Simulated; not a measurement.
# SnH6K2O6, PBE: a self-consistent calculation at fixed positions

Program: an electronic-structure code (development build), plane waves with its own PAW datasets. The cell comes from a database entry, at a slightly scaled volume.

## Input

Lengths are in Å, energies in eV and positions fractional. Keys for the starting density, mixing and convergence are left out.

```yaml
crystal:
  lattice:
    - [3.277015, 1.891982, 4.279509]
    - [-3.277015, 1.891982, 4.279509]
    - [0.0, -3.783973, 4.279509]
  atoms:
    - { symbol: Sn, position: [0.0, 0.0, 0.0] }
    - { symbol: H, position: [0.23731, 0.359005, 0.797866] }
    - { symbol: H, position: [0.797866, 0.23731, 0.359005] }
    - { symbol: H, position: [0.359005, 0.797866, 0.23731] }
    - { symbol: H, position: [0.76269, 0.640995, 0.202134] }
    - { symbol: H, position: [0.202134, 0.76269, 0.640995] }
    - { symbol: H, position: [0.640995, 0.202134, 0.76269] }
    - { symbol: K, position: [0.28715, 0.28715, 0.28715] }
    - { symbol: K, position: [0.71285, 0.71285, 0.71285] }
    - { symbol: O, position: [0.296, 0.1778, 0.7986] }
    - { symbol: O, position: [0.7986, 0.296, 0.1778] }
    - { symbol: O, position: [0.1778, 0.7986, 0.296] }
    - { symbol: O, position: [0.704, 0.8222, 0.2014] }
    - { symbol: O, position: [0.2014, 0.704, 0.8222] }
    - { symbol: O, position: [0.8222, 0.2014, 0.704] }
kpoints:
  mp_grid: { grid: [4, 4, 4], shift: [0.5, 0.5, 0.5] }
magnetization:
  spin_polarized: false
scf:
  occupations: { method: fermi_dirac }
  lower_state_search: "off"
hamiltonian:
  pseudopotentials: { kind: paw }
  xc: pbe
basis:
  ecutwfc: 420
```

## Result

- Free energy: -12604.7427 eV per cell, -840.3162 eV per atom (its zero depends on the PAW datasets)
- Energy extrapolated to zero smearing: -12604.7427 eV per cell
- Valence electrons: 74
- k-points at the start of the run: 12
- Spin: not polarised

Electrons near each atom are the smooth valence density's integral over a sphere (radii in Å: Sn 1.40, H 0.66, K 1.40, O 0.95). The spheres may overlap, only waves up to 11 Å⁻¹ are summed, and the values aren't ionic charges.

| Atom | Electrons |
|---|---|
| Sn 1 | 12.74 |
| H 2 | 1.05 |
| H 3 | 1.05 |
| H 4 | 1.05 |
| H 5 | 1.05 |
| H 6 | 1.05 |
| H 7 | 1.05 |
| K 8 | 7.85 |
| K 9 | 7.85 |
| O 10 | 5.86 |
| O 11 | 5.86 |
| O 12 | 5.86 |
| O 13 | 5.86 |
| O 14 | 5.86 |
| O 15 | 5.86 |

Long-wave Fourier components of the smooth valence density, as its integral over the cell times exp(-iG·r), in electrons:

| h k l | d, Å | Re | Im |
|---|---|---|---|
| 0 0 1 | 5.191 | 12.5 | 0.00 |
| 0 1 0 | 5.191 | 12.5 | 0.00 |
| 1 0 0 | 5.191 | 12.5 | 0.00 |
| 1 1 1 | 4.279 | 10.8 | 0.00 |
| 0 1 1 | 4.252 | 8.33 | 0.00 |
| 1 0 1 | 4.252 | 8.33 | 0.00 |
| 1 1 0 | 4.252 | 8.33 | 0.00 |
| 1 -1 0 | 3.277 | 8.82 | 0.00 |
| 0 1 -1 | 3.277 | 8.82 | 0.00 |
| 1 0 -1 | 3.277 | 8.82 | 0.00 |
| 1 1 2 | 2.794 | 4.44 | 0.00 |
| 1 2 1 | 2.794 | 4.44 | 0.00 |
| 2 1 1 | 2.794 | 4.44 | 0.00 |
| 1 -1 1 | 2.771 | 5.97 | 0.00 |

This state isn't known to be the ground state.
